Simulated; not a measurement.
# I6Y2, PBE: a self-consistent calculation at fixed positions

Program: an electronic-structure code (development build), plane waves with its own PAW datasets. The cell is a slab in vacuum. It was generated, and needn't be a real material.

## Input

Lengths are in Å, energies in eV and positions fractional. Keys for the starting density, mixing and convergence are left out.

```yaml
crystal:
  lattice:
    - [7.5924, 0.0, 0.0]
    - [4.079745, 7.385972, 0.0]
    - [0.0, 0.0, 16.33925]
  atoms:
    - { symbol: I, position: [0.317267, 0.157783, 0.237716] }
    - { symbol: I, position: [0.892724, 0.057834, 0.345723] }
    - { symbol: I, position: [0.831073, 0.201362, 0.102929] }
    - { symbol: I, position: [0.268518, 0.670687, 0.14604] }
    - { symbol: I, position: [0.766302, 0.702031, 0.038511] }
    - { symbol: I, position: [0.771117, 0.552578, 0.28057] }
    - { symbol: "Y", position: [0.591534, 0.353896, 0.244053] }
    - { symbol: "Y", position: [0.064637, 0.427731, 0.120093] }
kpoints:
  mp_grid: { grid: [3, 3, 1], shift: [0.5, 0.5, 0.0] }
magnetization:
  spin_polarized: false
scf:
  occupations: { method: methfessel_paxton, width: 0.1997 }
  lower_state_search: "off"
hamiltonian:
  pseudopotentials: { kind: paw }
  xc: pbe
basis:
  ecutwfc: 420
```

## Result

- Free energy: -52783.8370 eV per cell, -6597.9796 eV per atom (its zero depends on the PAW datasets)
- Energy extrapolated to zero smearing: -52783.8370 eV per cell
- Valence electrons: 124
- k-points at the start of the run: 5
- Spin: not polarised

Electrons near each atom are the smooth valence density's integral over a sphere (radii in Å: I 1.40, Y 1.40). The spheres may overlap, only waves up to 11 Å⁻¹ are summed, and the values aren't ionic charges.

| Atom | Electrons |
|---|---|
| I 1 | 15.13 |
| I 2 | 15.11 |
| I 3 | 15.15 |
| I 4 | 15.10 |
| I 5 | 15.17 |
| I 6 | 15.18 |
| Y 7 | 8.87 |
| Y 8 | 8.80 |

Long-wave Fourier components of the smooth valence density, as its integral over the cell times exp(-iG·r), in electrons:

| h k l | d, Å | Re | Im |
|---|---|---|---|
| 0 0 1 | 16.339 | 36.3 | -91.8 |
| 0 0 2 | 8.170 | -30.6 | -29.6 |
| 0 1 0 | 7.386 | -12.8 | -11.1 |
| 1 1 0 | 6.856 | 6.43 | -9.17 |
| 0 1 1 | 6.730 | -32.8 | 17.9 |
| 0 1 -1 | 6.730 | 0.75 | -0.18 |
| 1 0 0 | 6.646 | 15.6 | 25.6 |
| 1 1 1 | 6.322 | -15.1 | -11.4 |
| 1 1 -1 | 6.322 | -0.86 | 6.77 |
| 1 0 1 | 6.156 | 14.9 | -2.64 |
| 1 0 -1 | 6.156 | -6.56 | 11.5 |
| 0 1 2 | 5.479 | 6.19 | 39.6 |
| 0 1 -2 | 5.479 | 1.14 | 2.31 |
| 0 0 3 | 5.446 | 4.27 | -3.70 |

This state isn't known to be the ground state.
